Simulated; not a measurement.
# BaTiO3, r2SCAN0: a self-consistent calculation at fixed positions

Program: an electronic-structure code (development build), plane waves with its own PAW datasets. The cell matches entry 9014668 of the Crystallography Open Database, at 1.046 times its volume per atom.

## Input

Lengths are in Å, energies in eV and positions fractional. Keys for the starting density, mixing and convergence are left out.

```yaml
crystal:
  lattice:
    - [4.05862655, 0.0, 0.0]
    - [0.0, 4.05862655, 0.0]
    - [0.0, 0.0, 4.08237664]
  atoms:
    - { symbol: Ba, position: [0.0, 0.0, 0.0] }
    - { symbol: Ti, position: [0.5, 0.5, 0.5021], spin: 1.0 }
    - { symbol: O, position: [0.5, 0.5, 0.9847] }
    - { symbol: O, position: [0.5, 0.0, 0.513] }
    - { symbol: O, position: [0.0, 0.5, 0.513] }
kpoints:
  mp_grid: { grid: [3, 3, 3], shift: [0, 0, 0] }
magnetization:
  spin_polarized: true
scf:
  occupations: { method: fermi_dirac }
hamiltonian:
  pseudopotentials: { kind: paw }
  xc: r2scan0
basis:
  ecutwfc: 500
```

## Result

The hybrid ran on the mesh above. Its free energy and density were then corrected to a 5×5×5 mesh, by adding the change that an r2SCAN run showed between the two meshes.

- Free energy: -10181.1793 eV per cell, -2036.2359 eV per atom (its zero depends on the PAW datasets)
- Valence electrons: 40
- k-points at the start of the run: 6
- Spin: collinear, with every site's spin moment under 0.01 μB

Electrons near each atom are the smooth valence density's integral over a sphere (radii in Å: Ba 1.40, Ti 1.40, O 0.95). The spheres may overlap, only waves up to 11 Å⁻¹ are summed, and the values aren't ionic charges.

| Atom | Electrons |
|---|---|
| Ba 1 | 7.38 |
| Ti 2 | 11.31 |
| O 3 | 5.74 |
| O 4 | 5.74 |
| O 5 | 5.74 |

Long-wave Fourier components of the smooth valence density, as its integral over the cell times exp(-iG·r), in electrons:

| h k l | d, Å | Re | Im |
|---|---|---|---|
| 0 0 1 | 4.082 | -8.47 | 1.50 |
| 0 1 0 | 4.059 | -8.47 | 0.00 |
| 1 0 0 | 4.059 | -8.47 | 0.00 |
| 0 1 1 | 2.878 | 5.52 | -0.53 |
| 0 1 -1 | 2.878 | 5.52 | 0.53 |
| 1 0 1 | 2.878 | 5.52 | -0.53 |
| 1 0 -1 | 2.878 | 5.52 | 0.53 |
| 1 1 0 | 2.870 | 5.47 | 0.00 |
| 1 -1 0 | 2.870 | 5.47 | 0.00 |
| 1 1 1 | 2.348 | 7.35 | -0.16 |
| 1 1 -1 | 2.348 | 7.35 | 0.16 |
| 1 -1 1 | 2.348 | 7.35 | -0.16 |
| 1 -1 -1 | 2.348 | 7.35 | 0.16 |
| 0 0 2 | 2.041 | 15.1 | -0.54 |

This state isn't known to be the ground state. A hybrid can settle in a wrong state on a partly filled d or f shell, so these values are doubtful.
